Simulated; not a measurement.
# Se2CeRb, revPBE: a self-consistent calculation at fixed positions

Program: an electronic-structure code (development build), plane waves with its own PAW datasets. The cell is strained, with displaced atoms. It was generated, and needn't be a real material.

## Input

Lengths are in Å, energies in eV and positions fractional. Keys for the starting density, mixing and convergence are left out.

```yaml
crystal:
  lattice:
    - [2.21508, 4.142478, 0.025533]
    - [-2.231997, 4.152245, 0.10542]
    - [-2.369939, 1.52322, 7.859781]
  atoms:
    - { symbol: Se, position: [0.316142, 0.550859, 0.679003] }
    - { symbol: Se, position: [0.716637, 0.534374, 0.257329] }
    - { symbol: Ce, position: [0.52377, 0.004446, 0.47863] }
    - { symbol: Rb, position: [0.947636, 0.022679, 0.035596] }
kpoints:
  mp_grid: { grid: [5, 5, 3], shift: [0.0, 0.0, 0.0] }
magnetization:
  spin_polarized: false
scf:
  occupations: { method: gaussian, width: 0.1684 }
  lower_state_search: "off"
hamiltonian:
  pseudopotentials: { kind: paw }
  xc: revpbe
basis:
  ecutwfc: 420
```

## Result

- Free energy: -20807.4363 eV per cell, -5201.8591 eV per atom (its zero depends on the PAW datasets)
- Energy extrapolated to zero smearing: -20807.3357 eV per cell
- Valence electrons: 53
- k-points at the start of the run: 38
- Spin: not polarised

Electrons near each atom are the smooth valence density's integral over a sphere (radii in Å: Se 1.40, Ce 1.40, Rb 1.40). The spheres may overlap, only waves up to 11 Å⁻¹ are summed, and the values aren't ionic charges.

| Atom | Electrons |
|---|---|
| Se 1 | 15.03 |
| Se 2 | 15.07 |
| Ce 3 | 9.21 |
| Rb 4 | 7.51 |

Long-wave Fourier components of the smooth valence density, as its integral over the cell times exp(-iG·r), in electrons:

| h k l | d, Å | Re | Im |
|---|---|---|---|
| 0 0 1 | 7.791 | -9.65 | -4.53 |
| 1 1 0 | 4.059 | 7.57 | -1.15 |
| 1 1 1 | 3.948 | -12.9 | 3.85 |
| 0 1 1 | 3.899 | 3.62 | -2.98 |
| 0 0 2 | 3.896 | -9.37 | -9.34 |
| 1 0 0 | 3.848 | -8.89 | 3.52 |
| 1 0 -1 | 3.728 | -9.66 | 7.33 |
| 0 1 0 | 3.667 | -12.5 | 5.62 |
| 0 1 2 | 3.331 | 30.1 | 1.45 |
| 1 1 -1 | 3.329 | 25.5 | -10.1 |
| 1 0 1 | 3.227 | 32.5 | 2.66 |
| 1 1 2 | 3.154 | 2.23 | -1.51 |
| 1 0 -2 | 3.025 | 12.6 | -2.78 |
| 0 1 -1 | 2.937 | 5.29 | -1.85 |

This state isn't known to be the ground state.
